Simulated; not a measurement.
# Cl5Br2SbI3Tl, a composed functional: a self-consistent calculation at fixed positions

Program: an electronic-structure code (development build), plane waves with its own PAW datasets. The cell is a crystal's, with a point defect. It was generated, and needn't be a real material.

## Input

Lengths are in Å, energies in eV and positions fractional. Keys for the starting density, mixing and convergence are left out.

```yaml
crystal:
  lattice:
    - [7.064731, 0.095473, 0.047449]
    - [1.198265, 7.141704, 0.07438]
    - [0.990053, 0.213676, 7.722326]
  atoms:
    - { symbol: Cl, position: [0.732819, 0.672663, 0.483199] }
    - { symbol: Cl, position: [0.288308, 0.309191, 0.535767] }
    - { symbol: Cl, position: [0.828738, 0.203165, 0.47637] }
    - { symbol: Cl, position: [0.16951, 0.760053, 0.50728] }
    - { symbol: Br, position: [0.494136, 0.224743, 0.903896] }
    - { symbol: Br, position: [0.531856, 0.71364, 0.115159] }
    - { symbol: Sb, position: [0.962407, 0.486284, 0.491333] }
    - { symbol: I, position: [0.606725, 0.218444, 0.124535] }
    - { symbol: I, position: [0.345201, 0.736706, 0.81901] }
    - { symbol: I, position: [0.032076, 0.990961, 0.984411] }
    - { symbol: Tl, position: [0.100445, 0.486397, 0.175697] }
    - { symbol: Cl, position: [0.870479, 0.540563, 0.788918] }
kpoints:
  mp_grid: { grid: [3, 3, 3], shift: [0.5, 0.5, 0.5] }
magnetization:
  spin_polarized: false
scf:
  occupations: { method: fermi_dirac }
  lower_state_search: "off"
hamiltonian:
  pseudopotentials: { kind: paw }
  xc:
    exchange: { pbe: { weight: 1.0, kappa: 0.568, mu: 0.2297 } }
    correlation: { pbe: { weight: 1.0, beta: 0.0507 } }
total_charge: -2
basis:
  ecutwfc: 420
```

## Result

- Free energy: -51486.6071 eV per cell, -4290.5506 eV per atom (its zero depends on the PAW datasets)
- Energy extrapolated to zero smearing: -51486.4755 eV per cell
- Valence electrons: 130
- k-points at the start of the run: 14
- Spin: not polarised

Electrons near each atom are the smooth valence density's integral over a sphere (radii in Å: Cl 1.28, Br 1.40, Sb 1.40, I 1.40, Tl 1.40). The spheres may overlap, only waves up to 11 Å⁻¹ are summed, and the values aren't ionic charges.

| Atom | Electrons |
|---|---|
| Cl 1 | 6.73 |
| Cl 2 | 6.26 |
| Cl 3 | 6.26 |
| Cl 4 | 6.21 |
| Br 5 | 6.78 |
| Br 6 | 6.08 |
| Sb 7 | 13.98 |
| I 8 | 15.66 |
| I 9 | 15.11 |
| I 10 | 15.13 |
| Tl 11 | 11.35 |
| Cl 12 | 6.29 |

Long-wave Fourier components of the smooth valence density, as its integral over the cell times exp(-iG·r), in electrons:

| h k l | d, Å | Re | Im |
|---|---|---|---|
| 0 0 1 | 7.713 | 10.7 | -0.73 |
| 0 1 0 | 7.121 | -16.9 | 0.62 |
| 1 0 0 | 6.896 | 12.7 | -4.29 |
| 1 0 1 | 5.497 | -4.98 | -7.87 |
| 1 1 0 | 5.447 | 8.12 | 3.23 |
| 0 1 1 | 5.326 | 6.39 | 1.28 |
| 0 1 -1 | 5.143 | 41.2 | -6.01 |
| 1 0 -1 | 4.847 | -26.3 | -3.04 |
| 1 1 1 | 4.740 | 41.0 | 17.4 |
| 1 -1 0 | 4.574 | -25.0 | -4.13 |
| 1 1 -1 | 4.206 | 11.5 | -1.65 |
| 1 -1 1 | 4.044 | 9.53 | 0.48 |
| 0 0 2 | 3.857 | 25.0 | -4.41 |
| 1 -1 -1 | 3.833 | 5.60 | -5.07 |

This state isn't known to be the ground state.
